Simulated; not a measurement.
# F6PdHg, r2SCAN with spin-orbit coupling: a self-consistent calculation at fixed positions

Program: an electronic-structure code (development build), plane waves with its own PAW datasets. The cell is a known structure type with other elements put in, at an estimated volume. It was generated, and needn't be a real material.

## Input

Lengths are in Å, energies in eV and positions fractional. Keys for the starting density, mixing and convergence are left out.

```yaml
crystal:
  lattice:
    - [2.560574, 4.435038, 0.0]
    - [-2.560574, 4.435038, 0.0]
    - [0.0, -2.956692, 4.721109]
  atoms:
    - { symbol: F, position: [0.244, 0.624, 0.775] }
    - { symbol: F, position: [0.907, 0.244, 0.775] }
    - { symbol: F, position: [0.624, 0.907, 0.775] }
    - { symbol: F, position: [0.756, 0.376, 0.225] }
    - { symbol: F, position: [0.093, 0.756, 0.225] }
    - { symbol: F, position: [0.376, 0.093, 0.225] }
    - { symbol: Pd, position: [0.0, 0.0, 0.0], spin: 1, spin_axis: [0.47873, -0.76845, -0.42463] }
    - { symbol: Hg, position: [0.5, 0.5, 0.5] }
kpoints:
  mp_grid: { grid: [4, 4, 4], shift: [0.0, 0.0, 0.0] }
magnetization:
  noncollinear: true
  spin_orbit: true
scf:
  occupations: { method: fermi_dirac }
hamiltonian:
  pseudopotentials: { kind: paw_fr }
  xc: r2scan
total_charge: -1
basis:
  ecutwfc: 500
```

## Result

- Free energy: -25627.0885 eV per cell, -3203.3861 eV per atom (its zero depends on the PAW datasets)
- Energy extrapolated to zero smearing: -25627.0579 eV per cell
- Valence electrons: 81
- k-points at the start of the run: 36
- Spin: spinor wavefunctions
- Total spin moment of the cell: about (0.5, -0.8, -0.4) μB

Electrons near each atom are the smooth valence density's integral over a sphere (radii in Å: F 0.96, Pd 1.40, Hg 1.40). The spheres may overlap, only waves up to 11 Å⁻¹ are summed, and the values aren't ionic charges. The spin moments are the program's own, under a smooth weight round each atom that overlaps its neighbours', so an atom can show some of a neighbour's spin and they needn't add up to the total.

| Atom | Electrons | Spin moment (x, y, z), μB |
|---|---|---|
| F 1 | 6.80 | 0.04, -0.07, -0.04 |
| F 2 | 6.80 | 0.04, -0.07, -0.04 |
| F 3 | 6.80 | 0.04, -0.07, -0.04 |
| F 4 | 6.80 | 0.04, -0.07, -0.04 |
| F 5 | 6.80 | 0.04, -0.07, -0.04 |
| F 6 | 6.80 | 0.04, -0.07, -0.04 |
| Pd 7 | 18.34 | 0.32, -0.52, -0.28 |
| Hg 8 | 18.76 | 0.01, -0.01, -0.01 |

Long-wave Fourier components of the smooth valence density, as its integral over the cell times exp(-iG·r), in electrons:

| h k l | d, Å | Re | Im |
|---|---|---|---|
| 0 0 1 | 4.721 | 4.52 | 0.00 |
| 0 1 0 | 4.232 | 0.56 | 0.00 |
| 1 0 0 | 4.232 | 0.56 | 0.00 |
| 1 1 -1 | 4.232 | 0.56 | 0.00 |
| 0 1 -1 | 3.759 | 31.0 | 0.00 |
| 1 0 -1 | 3.759 | 31.0 | 0.00 |
| 1 1 0 | 3.759 | 31.0 | 0.00 |
| 0 1 1 | 2.767 | 20.0 | 0.00 |
| 1 0 1 | 2.767 | 20.0 | 0.00 |
| 1 1 -2 | 2.767 | 20.0 | 0.00 |
| 1 -1 0 | 2.561 | 6.39 | 0.00 |
| 1 2 -1 | 2.561 | 6.39 | 0.00 |
| 2 1 -1 | 2.561 | 6.39 | 0.00 |
| 0 1 -2 | 2.387 | -1.49 | 0.00 |

This state isn't known to be the ground state.
